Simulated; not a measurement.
# Pd, PBE: a self-consistent calculation at fixed positions

Program: an electronic-structure code (development build), plane waves with its own PAW datasets. The cell is a known structure type with other elements put in, then strained and with its atoms displaced. It was generated, and needn't be a real material.

## Input

Lengths are in Å, energies in eV and positions fractional. Keys for the starting density, mixing and convergence are left out.

```yaml
crystal:
  lattice:
    - [-1.585888, 1.563052, 1.311202]
    - [1.574661, -1.594113, 1.335243]
    - [1.626404, 1.634629, -1.348852]
  atoms:
    - { symbol: Pd, position: [0.015231, 0.987677, 5.8e-05] }
kpoints:
  mp_grid: { grid: [9, 9, 8], shift: [0.5, 0.0, 0.0] }
magnetization:
  spin_polarized: false
scf:
  occupations: { method: gaussian, width: 0.1971 }
  lower_state_search: "off"
hamiltonian:
  pseudopotentials: { kind: paw }
  xc: pbe
basis:
  ecutwfc: 420
```

## Result

- Free energy: -6972.6315 eV per cell, -6972.6315 eV per atom (its zero depends on the PAW datasets)
- Energy extrapolated to zero smearing: -6972.6183 eV per cell
- Valence electrons: 18
- k-points at the start of the run: 325
- Spin: not polarised

Electrons near each atom are the smooth valence density's integral over a sphere (radii in Å: Pd 1.40). The spheres may overlap, only waves up to 11 Å⁻¹ are summed, and the values aren't ionic charges.

| Atom | Electrons |
|---|---|
| Pd 1 | 17.59 |

Long-wave Fourier components of the smooth valence density, as its integral over the cell times exp(-iG·r), in electrons:

| h k l | d, Å | Re | Im |
|---|---|---|---|
| 0 0 1 | 2.291 | 8.87 | 0.00 |
| 1 -1 0 | 2.234 | 8.47 | -1.48 |
| 0 1 -1 | 2.062 | 7.71 | 0.60 |
| 1 0 -1 | 2.047 | 7.62 | -0.73 |
| 0 1 0 | 2.031 | 7.54 | 0.58 |
| 1 0 0 | 2.015 | 7.45 | -0.71 |
| 1 -1 -1 | 1.600 | 4.85 | -0.85 |
| 1 -1 1 | 1.598 | 4.84 | -0.85 |
| 1 1 -1 | 1.323 | 2.97 | -0.05 |
| 0 1 -2 | 1.281 | 2.62 | 0.20 |
| 1 0 -2 | 1.278 | 2.60 | -0.25 |
| 0 1 1 | 1.259 | 2.46 | 0.19 |
| 1 -2 1 | 1.257 | 2.38 | -0.61 |
| 1 0 1 | 1.255 | 2.43 | -0.23 |

This state isn't known to be the ground state.
